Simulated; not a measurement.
# MgBr2, PBE: a self-consistent calculation at fixed positions

Program: an electronic-structure code (development build), plane waves with its own PAW datasets. The cell is strained, with displaced atoms. It was generated, and needn't be a real material.

## Input

Lengths are in Å, energies in eV and positions fractional. Keys for the starting density, mixing and convergence are left out.

```yaml
crystal:
  lattice:
    - [3.69804, 0.023893, -0.07228]
    - [-1.828328, 3.249658, 0.000402]
    - [-0.118759, -0.067803, 6.230627]
  atoms:
    - { symbol: Mg, position: [0.019641, 0.020774, 0.012332] }
    - { symbol: Br, position: [0.314035, 0.679489, 0.236097] }
    - { symbol: Br, position: [0.616616, 0.312433, 0.746407] }
kpoints:
  mp_grid: { grid: [6, 6, 3], shift: [0.0, 0.0, 0.0] }
magnetization:
  spin_polarized: false
scf:
  occupations: { method: fermi_dirac }
  lower_state_search: "off"
hamiltonian:
  pseudopotentials: { kind: paw }
  xc: pbe
basis:
  ecutwfc: 420
```

## Result

- Free energy: -7494.4291 eV per cell, -2498.1430 eV per atom (its zero depends on the PAW datasets)
- Energy extrapolated to zero smearing: -7494.4291 eV per cell
- Valence electrons: 24
- k-points at the start of the run: 56
- Spin: not polarised

Electrons near each atom are the smooth valence density's integral over a sphere (radii in Å: Mg 1.40, Br 1.40). The spheres may overlap, only waves up to 11 Å⁻¹ are summed, and the values aren't ionic charges.

| Atom | Electrons |
|---|---|
| Mg 1 | 9.05 |
| Br 2 | 6.20 |
| Br 3 | 6.14 |

Long-wave Fourier components of the smooth valence density, as its integral over the cell times exp(-iG·r), in electrons:

| h k l | d, Å | Re | Im |
|---|---|---|---|
| 0 0 1 | 6.226 | 9.20 | -0.60 |
| 0 1 0 | 3.261 | 4.54 | -1.02 |
| 1 0 0 | 3.232 | 3.50 | -1.75 |
| 1 -1 0 | 3.199 | 4.00 | -0.58 |
| 0 0 2 | 3.113 | 1.00 | -1.79 |
| 1 0 -1 | 2.922 | 11.2 | 0.37 |
| 0 1 -1 | 2.914 | 1.86 | -0.23 |
| 1 -1 -1 | 2.872 | 2.26 | -0.08 |
| 0 1 1 | 2.864 | 11.5 | -1.05 |
| 1 -1 1 | 2.819 | 11.0 | 0.56 |
| 1 0 1 | 2.818 | 2.60 | -2.57 |
| 1 0 -2 | 2.293 | 8.09 | 0.42 |
| 0 1 -2 | 2.276 | 7.03 | 0.06 |
| 1 -1 -2 | 2.257 | 7.21 | 1.07 |

This state isn't known to be the ground state.
